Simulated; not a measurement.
# Tm6MoSb2, PBE +U: a self-consistent calculation at fixed positions

Program: an electronic-structure code (development build), plane waves with its own PAW datasets. The cell is a known structure type with other elements put in, then strained and with its atoms displaced. It was generated, and needn't be a real material.

## Input

Lengths are in Å, energies in eV and positions fractional. Keys for the starting density, mixing and convergence are left out.

```yaml
crystal:
  lattice:
    - [3.910274, 6.826324, 0.218142]
    - [-4.225939, 7.008574, 0.25612]
    - [-0.020403, 0.147104, 4.254248]
  atoms:
    - { symbol: Tm, position: [0.236132, 0.77129, 0.013235], spin: 2.0 }
    - { symbol: Tm, position: [0.752163, 0.01046, 0.993403], spin: -2.0 }
    - { symbol: Tm, position: [0.993997, 0.239874, 0.015893], spin: 2.0 }
    - { symbol: Mo, position: [0.997648, 0.999416, 0.497239], spin: -2.0 }
    - { symbol: Tm, position: [0.591846, 0.398329, 0.485576], spin: 2.0 }
    - { symbol: Tm, position: [0.397899, 0.987836, 0.501533], spin: -2.0 }
    - { symbol: Tm, position: [0.992825, 0.618894, 0.504574], spin: 2.0 }
    - { symbol: Sb, position: [0.340491, 0.324979, 0.002082] }
    - { symbol: Sb, position: [0.671126, 0.679593, 0.993088] }
kpoints:
  mp_grid: { grid: [3, 3, 4], shift: [0.0, 0.5, 0.0] }
magnetization:
  spin_polarized: true
scf:
  occupations: { method: cold, width: 0.0193 }
hamiltonian:
  pseudopotentials: { kind: paw }
  xc: pbe
  hubbard:
    projectors: all-electron-ortho-atomic
    sites: [{ species: Tm, l: f, u_eff: 4.02 }]
basis:
  ecutwfc: 420
```

## Result

- Free energy: -95393.8307 eV per cell, -10599.3145 eV per atom (its zero depends on the PAW datasets)
- Energy extrapolated to zero smearing: -95393.8311 eV per cell
- Valence electrons: 182
- k-points at the start of the run: 19
- Spin: collinear
- Total spin moment of the cell: about 2.3 μB

Electrons near each atom are the smooth valence density's integral over a sphere (radii in Å: Tm 1.40, Mo 1.40, Sb 1.40). The spheres may overlap, only waves up to 11 Å⁻¹ are summed, and the values aren't ionic charges. The spin moments are the program's own, from other spheres that don't overlap.

| Atom | Electrons | Spin moment, μB |
|---|---|---|
| Tm 1 | 21.01 | 1.41 |
| Tm 2 | 21.02 | -1.53 |
| Tm 3 | 20.99 | 1.40 |
| Mo 4 | 12.80 | 0.08 |
| Tm 5 | 20.94 | 1.05 |
| Tm 6 | 20.96 | -1.08 |
| Tm 7 | 20.94 | 1.06 |
| Sb 8 | 13.29 | 0.00 |
| Sb 9 | 13.34 | 0.00 |

Long-wave Fourier components of the smooth valence density, as its integral over the cell times exp(-iG·r), in electrons:

| h k l | d, Å | Re | Im |
|---|---|---|---|
| 0 1 0 | 7.146 | 14.6 | 2.06 |
| 1 1 0 | 6.900 | 11.7 | 1.09 |
| 1 0 0 | 6.872 | 8.60 | 1.38 |
| 0 0 1 | 4.247 | 12.0 | -3.42 |
| 1 2 0 | 4.083 | -4.53 | -11.3 |
| 1 -1 0 | 4.065 | -7.96 | -7.99 |
| 2 1 0 | 3.929 | -9.39 | 1.92 |
| 1 1 1 | 3.732 | 6.72 | -5.25 |
| 0 1 1 | 3.719 | 9.60 | -2.84 |
| 1 0 1 | 3.659 | 8.75 | 0.70 |
| 0 1 -1 | 3.586 | 13.8 | -5.11 |
| 0 2 0 | 3.573 | 3.40 | 2.48 |
| 1 0 -1 | 3.568 | 12.1 | 1.58 |
| 1 1 -1 | 3.511 | 11.1 | 2.78 |

A later search on this cell and these settings reached a lower state, so the state above isn't the ground state. An open f shell has many self-consistent states, and a run often ends in a higher one.
